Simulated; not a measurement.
# Be, PBE: a self-consistent calculation at fixed positions

Program: an electronic-structure code (development build), plane waves with its own PAW datasets. The cell is a known structure type with other elements put in, at an estimated volume. It was generated, and needn't be a real material.

## Input

Lengths are in Å, energies in eV and positions fractional. Keys for the starting density, mixing and convergence are left out.

```yaml
crystal:
  lattice:
    - [-1.275636, 1.275636, 1.275636]
    - [1.275636, -1.275636, 1.275636]
    - [1.275636, 1.275636, -1.275636]
  atoms:
    - { symbol: Be, position: [0.0, 0.0, 0.0] }
kpoints:
  mp_grid: { grid: [10, 10, 10], shift: [0.0, 0.0, 0.0] }
magnetization:
  spin_polarized: false
scf:
  occupations: { method: fermi_dirac }
  lower_state_search: "off"
hamiltonian:
  pseudopotentials: { kind: paw }
  xc: pbe
basis:
  ecutwfc: 420
```

## Result

- Free energy: -92.6464 eV per cell, -92.6464 eV per atom (its zero depends on the PAW datasets)
- Energy extrapolated to zero smearing: -92.6439 eV per cell
- Valence electrons: 2
- k-points at the start of the run: 47
- Spin: not polarised

Electrons near each atom are the smooth valence density's integral over a sphere (radii in Å: Be 1.31). The spheres may overlap, only waves up to 11 Å⁻¹ are summed, and the values aren't ionic charges.

| Atom | Electrons |
|---|---|
| Be 1 | 2.27 |

Long-wave Fourier components of the smooth valence density, as its integral over the cell times exp(-iG·r), in electrons:

| h k l | d, Å | Re | Im |
|---|---|---|---|
| 1 0 0 | 1.804 | -0.03 | 0.00 |
| 0 0 1 | 1.804 | -0.03 | 0.00 |
| 0 1 0 | 1.804 | -0.03 | 0.00 |
| 0 1 -1 | 1.804 | -0.03 | 0.00 |
| 1 0 -1 | 1.804 | -0.03 | 0.00 |
| 1 -1 0 | 1.804 | -0.03 | 0.00 |
| 1 1 -1 | 1.276 | -0.04 | 0.00 |
| 1 -1 1 | 1.276 | -0.04 | 0.00 |
| 1 -1 -1 | 1.276 | -0.04 | 0.00 |
| 1 1 0 | 1.042 | -0.02 | 0.00 |
| 0 1 1 | 1.042 | -0.02 | 0.00 |
| 0 1 -2 | 1.042 | -0.02 | 0.00 |
| 0 2 -1 | 1.042 | -0.02 | 0.00 |
| 1 0 1 | 1.042 | -0.02 | 0.00 |

This state isn't known to be the ground state.
